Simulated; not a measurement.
# Bi2PbSe2S2, PBEsol: a self-consistent calculation at fixed positions

Program: an electronic-structure code (development build), plane waves with its own PAW datasets. The cell is a known structure type with other elements put in, then strained and with its atoms displaced. It was generated, and needn't be a real material.

## Input

Lengths are in Å, energies in eV and positions fractional. Keys for the starting density, mixing and convergence are left out.

```yaml
crystal:
  lattice:
    - [2.104106, 3.685028, 0.022718]
    - [-2.097797, 3.681386, 0.007367]
    - [0.046325, -2.400676, 13.473794]
  atoms:
    - { symbol: Bi, position: [0.551411, 0.589496, 0.74425] }
    - { symbol: Bi, position: [0.410516, 0.432694, 0.251467] }
    - { symbol: Pb, position: [0.97213, 0.023424, 0.987513] }
    - { symbol: Se, position: [0.890684, 0.871089, 0.591287] }
    - { symbol: Se, position: [0.08706, 0.190507, 0.378637] }
    - { symbol: S, position: [0.27399, 0.321026, 0.886711] }
    - { symbol: S, position: [0.731785, 0.727454, 0.133385] }
kpoints:
  mp_grid: { grid: [5, 5, 2], shift: [0.0, 0.5, 0.5] }
magnetization:
  spin_polarized: false
scf:
  occupations: { method: fermi_dirac }
  lower_state_search: "off"
hamiltonian:
  pseudopotentials: { kind: paw }
  xc: pbesol
basis:
  ecutwfc: 420
```

## Result

- Free energy: -48858.7927 eV per cell, -6979.8275 eV per atom (its zero depends on the PAW datasets)
- Energy extrapolated to zero smearing: -48858.7902 eV per cell
- Valence electrons: 88
- k-points at the start of the run: 25
- Spin: not polarised

Electrons near each atom are the smooth valence density's integral over a sphere (radii in Å: Bi 1.40, Pb 1.40, Se 1.40, S 1.32). The spheres may overlap, only waves up to 11 Å⁻¹ are summed, and the values aren't ionic charges.

| Atom | Electrons |
|---|---|
| Bi 1 | 12.54 |
| Bi 2 | 12.60 |
| Pb 3 | 11.89 |
| Se 4 | 14.63 |
| Se 5 | 14.80 |
| S 6 | 5.23 |
| S 7 | 5.19 |

Long-wave Fourier components of the smooth valence density, as its integral over the cell times exp(-iG·r), in electrons:

| h k l | d, Å | Re | Im |
|---|---|---|---|
| 0 0 1 | 13.483 | -3.54 | -1.83 |
| 0 0 2 | 6.742 | -6.80 | 2.39 |
| 0 0 3 | 4.494 | 16.5 | 6.59 |
| 1 1 -1 | 3.665 | 6.62 | -4.11 |
| 1 0 0 | 3.641 | 10.7 | 0.88 |
| 0 1 0 | 3.632 | 3.10 | -2.38 |
| 1 1 0 | 3.629 | 12.5 | 1.91 |
| 0 1 -1 | 3.591 | 14.0 | -2.82 |
| 1 0 -1 | 3.588 | 4.85 | 1.70 |
| 1 1 -2 | 3.452 | -21.0 | 5.65 |
| 1 0 1 | 3.447 | -18.4 | -2.99 |
| 0 1 1 | 3.428 | -18.8 | 1.48 |
| 0 0 4 | 3.371 | -0.16 | -2.59 |
| 1 1 1 | 3.362 | 2.81 | 3.57 |

This state isn't known to be the ground state.
